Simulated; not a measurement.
# Ta, revPBE: a self-consistent calculation at fixed positions

Program: an electronic-structure code (development build), plane waves with its own PAW datasets. The system is an isolated atom, molecule or cluster in a periodic box.

## Input

Lengths are in Å, energies in eV and positions fractional. Keys for the starting density, mixing and convergence are left out.

```yaml
crystal:
  lattice:
    - [10.171381, 0.0, 0.0]
    - [0.0, 9.900493, 0.0]
    - [0.0, 0.0, 9.900969]
  atoms:
    - { symbol: Ta, position: [0.5, 0.5, 0.5], spin: 3.0 }
kpoints:
  mp_grid: { grid: [1, 1, 1], shift: [0.0, 0.0, 0.0] }
magnetization:
  spin_polarized: true
scf:
  occupations: { method: gaussian, width: 0.0156 }
hamiltonian:
  pseudopotentials: { kind: paw }
  xc: revpbe
basis:
  ecutwfc: 420
```

## Result

- Free energy: -9933.5668 eV per cell, -9933.5668 eV per atom (its zero depends on the PAW datasets)
- Energy extrapolated to zero smearing: -9933.5668 eV per cell
- Valence electrons: 13
- k-points at the start of the run: 1 (the crystal's symmetry wasn't imposed)
- Spin: collinear
- Total spin moment of the cell: about 3.0 μB

Electrons near each atom are the smooth valence density's integral over a sphere (radii in Å: Ta 1.40). The spheres may overlap, only waves up to 11 Å⁻¹ are summed, and the values aren't ionic charges. The spin moments are the program's own, from other spheres that don't overlap.

| Atom | Electrons | Spin moment, μB |
|---|---|---|
| Ta 1 | 10.72 | 3.00 |

Long-wave Fourier components of the smooth valence density, as its integral over the cell times exp(-iG·r), in electrons:

| h k l | d, Å | Re | Im |
|---|---|---|---|
| 1 0 0 | 10.171 | -12.0 | 0.00 |
| 0 0 1 | 9.901 | -12.0 | 0.00 |
| 0 1 0 | 9.900 | -12.0 | 0.00 |
| 1 0 1 | 7.095 | 11.2 | 0.00 |
| 1 0 -1 | 7.095 | 11.2 | 0.00 |
| 1 1 0 | 7.095 | 11.1 | 0.00 |
| 1 -1 0 | 7.095 | 11.2 | 0.00 |
| 0 1 1 | 7.001 | 11.1 | 0.00 |
| 0 1 -1 | 7.001 | 11.1 | 0.00 |
| 1 1 1 | 5.767 | -10.4 | 0.00 |
| 1 1 -1 | 5.767 | -10.4 | 0.00 |
| 1 -1 1 | 5.767 | -10.4 | 0.00 |
| 1 -1 -1 | 5.767 | -10.4 | 0.00 |
| 2 0 0 | 5.086 | 9.83 | 0.00 |

This state isn't known to be the ground state.
